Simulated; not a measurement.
# Ca4Sr4Ge3Ga, r2SCAN: a self-consistent calculation at fixed positions

Program: an electronic-structure code (development build), plane waves with its own PAW datasets. The cell is a crystal's, with a point defect. It was generated, and needn't be a real material.

## Input

Lengths are in Å, energies in eV and positions fractional. Keys for the starting density, mixing and convergence are left out.

```yaml
crystal:
  lattice:
    - [7.911626, 0.12606, -0.109766]
    - [0.076793, 5.007227, 0.047483]
    - [-0.124088, 0.088116, 8.963969]
  atoms:
    - { symbol: Ca, position: [0.203907, 0.306926, 0.067816] }
    - { symbol: Ca, position: [0.330238, 0.781394, 0.598422] }
    - { symbol: Ca, position: [0.621873, 0.230944, 0.394458] }
    - { symbol: Ca, position: [0.82403, 0.702666, 0.97193] }
    - { symbol: Sr, position: [0.017522, 0.221108, 0.672797] }
    - { symbol: Sr, position: [0.450313, 0.766661, 0.181854] }
    - { symbol: Sr, position: [0.472038, 0.300957, 0.831936] }
    - { symbol: Sr, position: [0.967561, 0.841224, 0.334063] }
    - { symbol: Ge, position: [0.2776, 0.175744, 0.413962] }
    - { symbol: Ge, position: [0.229208, 0.78963, 0.905514] }
    - { symbol: Ge, position: [0.753253, 0.159219, 0.136181] }
    - { symbol: Ga, position: [0.746056, 0.784112, 0.565496] }
kpoints:
  mp_grid: { grid: [3, 4, 2], shift: [0.0, 0.5, 0.5] }
magnetization:
  spin_polarized: false
scf:
  occupations: { method: fermi_dirac }
  lower_state_search: "off"
hamiltonian:
  pseudopotentials: { kind: paw }
  xc: r2scan
basis:
  ecutwfc: 500
```

## Result

- Free energy: -38209.5170 eV per cell, -3184.1264 eV per atom (its zero depends on the PAW datasets)
- Energy extrapolated to zero smearing: -38209.4267 eV per cell
- Valence electrons: 135
- k-points at the start of the run: 12
- Spin: not polarised

Electrons near each atom are the smooth valence density's integral over a sphere (radii in Å: Ca 1.40, Sr 1.40, Ge 1.40, Ga 1.40). The spheres may overlap, only waves up to 11 Å⁻¹ are summed, and the values aren't ionic charges.

| Atom | Electrons |
|---|---|
| Ca 1 | 8.51 |
| Ca 2 | 8.56 |
| Ca 3 | 8.62 |
| Ca 4 | 8.42 |
| Sr 5 | 8.03 |
| Sr 6 | 8.11 |
| Sr 7 | 8.05 |
| Sr 8 | 8.16 |
| Ge 9 | 13.09 |
| Ge 10 | 13.08 |
| Ge 11 | 13.07 |
| Ga 12 | 11.99 |

Long-wave Fourier components of the smooth valence density, as its integral over the cell times exp(-iG·r), in electrons:

| h k l | d, Å | Re | Im |
|---|---|---|---|
| 0 0 1 | 8.960 | -1.01 | -7.26 |
| 1 0 0 | 7.906 | -4.51 | -6.13 |
| 1 0 -1 | 6.013 | -6.73 | -5.98 |
| 1 0 1 | 5.847 | 12.8 | 0.26 |
| 0 1 0 | 5.005 | 18.9 | 1.13 |
| 0 0 2 | 4.480 | 16.8 | -0.06 |
| 0 1 1 | 4.407 | -23.7 | -5.91 |
| 0 1 -1 | 4.333 | 4.99 | 11.0 |
| 1 1 0 | 4.290 | 0.46 | 5.84 |
| 1 -1 0 | 4.169 | 4.55 | -3.34 |
| 2 0 0 | 3.953 | -34.4 | 8.19 |
| 1 0 -2 | 3.946 | -18.0 | 1.20 |
| 1 1 1 | 3.873 | 21.9 | 5.71 |
| 1 1 -1 | 3.867 | 5.62 | 4.32 |

This state isn't known to be the ground state.
